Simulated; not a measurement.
# Sb2HC6N6, a composed functional: a self-consistent calculation at fixed positions

Program: an electronic-structure code (development build), plane waves with its own PAW datasets. The cell is a known structure type with other elements put in, at an estimated volume. It was generated, and needn't be a real material.

## Input

Lengths are in Å, energies in eV and positions fractional. Keys for the starting density, mixing and convergence are left out.

```yaml
crystal:
  lattice:
    - [0.0, 5.301405, 5.301405]
    - [5.301405, 0.0, 5.301405]
    - [5.301405, 5.301405, 0.0]
  atoms:
    - { symbol: Sb, position: [0.5, 0.5, 0.5] }
    - { symbol: Sb, position: [0.25, 0.25, 0.25] }
    - { symbol: H, position: [0.0, 0.0, 0.0] }
    - { symbol: C, position: [0.81, 0.19, 0.19] }
    - { symbol: C, position: [0.81, 0.19, 0.81] }
    - { symbol: C, position: [0.19, 0.81, 0.81] }
    - { symbol: C, position: [0.19, 0.81, 0.19] }
    - { symbol: C, position: [0.81, 0.81, 0.19] }
    - { symbol: C, position: [0.19, 0.19, 0.81] }
    - { symbol: "N", position: [0.69, 0.31, 0.31] }
    - { symbol: "N", position: [0.69, 0.31, 0.69] }
    - { symbol: "N", position: [0.31, 0.69, 0.69] }
    - { symbol: "N", position: [0.31, 0.69, 0.31] }
    - { symbol: "N", position: [0.69, 0.69, 0.31] }
    - { symbol: "N", position: [0.31, 0.31, 0.69] }
kpoints:
  mp_grid: { grid: [3, 3, 3], shift: [0.0, 0.0, 0.0] }
magnetization:
  spin_polarized: false
scf:
  occupations: { method: fermi_dirac, width: 0.0291 }
  lower_state_search: "off"
hamiltonian:
  pseudopotentials: { kind: paw }
  xc: { exchange: rpbe, correlation: none }
basis:
  ecutwfc: 420
```

## Result

- Free energy: -16589.3943 eV per cell, -1105.9596 eV per atom (its zero depends on the PAW datasets)
- Energy extrapolated to zero smearing: -16589.3842 eV per cell
- Valence electrons: 85
- k-points at the start of the run: 4
- Spin: not polarised

Electrons near each atom are the smooth valence density's integral over a sphere (radii in Å: Sb 1.40, H 0.66, C 1.06, N 1.02). The spheres may overlap, only waves up to 11 Å⁻¹ are summed, and the values aren't ionic charges.

| Atom | Electrons |
|---|---|
| Sb 1 | 13.77 |
| Sb 2 | 12.79 |
| H 3 | 0.33 |
| C 4 | 4.01 |
| C 5 | 4.01 |
| C 6 | 4.01 |
| C 7 | 4.01 |
| C 8 | 4.01 |
| C 9 | 4.01 |
| N 10 | 5.23 |
| N 11 | 5.23 |
| N 12 | 5.23 |
| N 13 | 5.23 |
| N 14 | 5.23 |
| N 15 | 5.23 |

Long-wave Fourier components of the smooth valence density, as its integral over the cell times exp(-iG·r), in electrons:

| h k l | d, Å | Re | Im |
|---|---|---|---|
| 0 0 1 | 6.122 | -14.0 | -12.8 |
| 0 1 0 | 6.122 | -14.0 | -12.8 |
| 1 0 0 | 6.122 | -14.0 | -12.8 |
| 1 1 1 | 6.122 | -14.0 | 12.8 |
| 0 1 1 | 5.301 | 20.0 | 0.00 |
| 1 0 1 | 5.301 | 20.0 | 0.00 |
| 1 1 0 | 5.301 | 20.0 | 0.00 |
| 0 1 -1 | 3.749 | 15.1 | 0.00 |
| 1 0 -1 | 3.749 | 15.1 | 0.00 |
| 1 1 2 | 3.749 | 15.1 | 0.00 |
| 1 2 1 | 3.749 | 15.1 | 0.00 |
| 1 -1 0 | 3.749 | 15.1 | 0.00 |
| 2 1 1 | 3.749 | 15.1 | 0.00 |
| 0 1 2 | 3.197 | -8.01 | 9.26 |

This state isn't known to be the ground state.
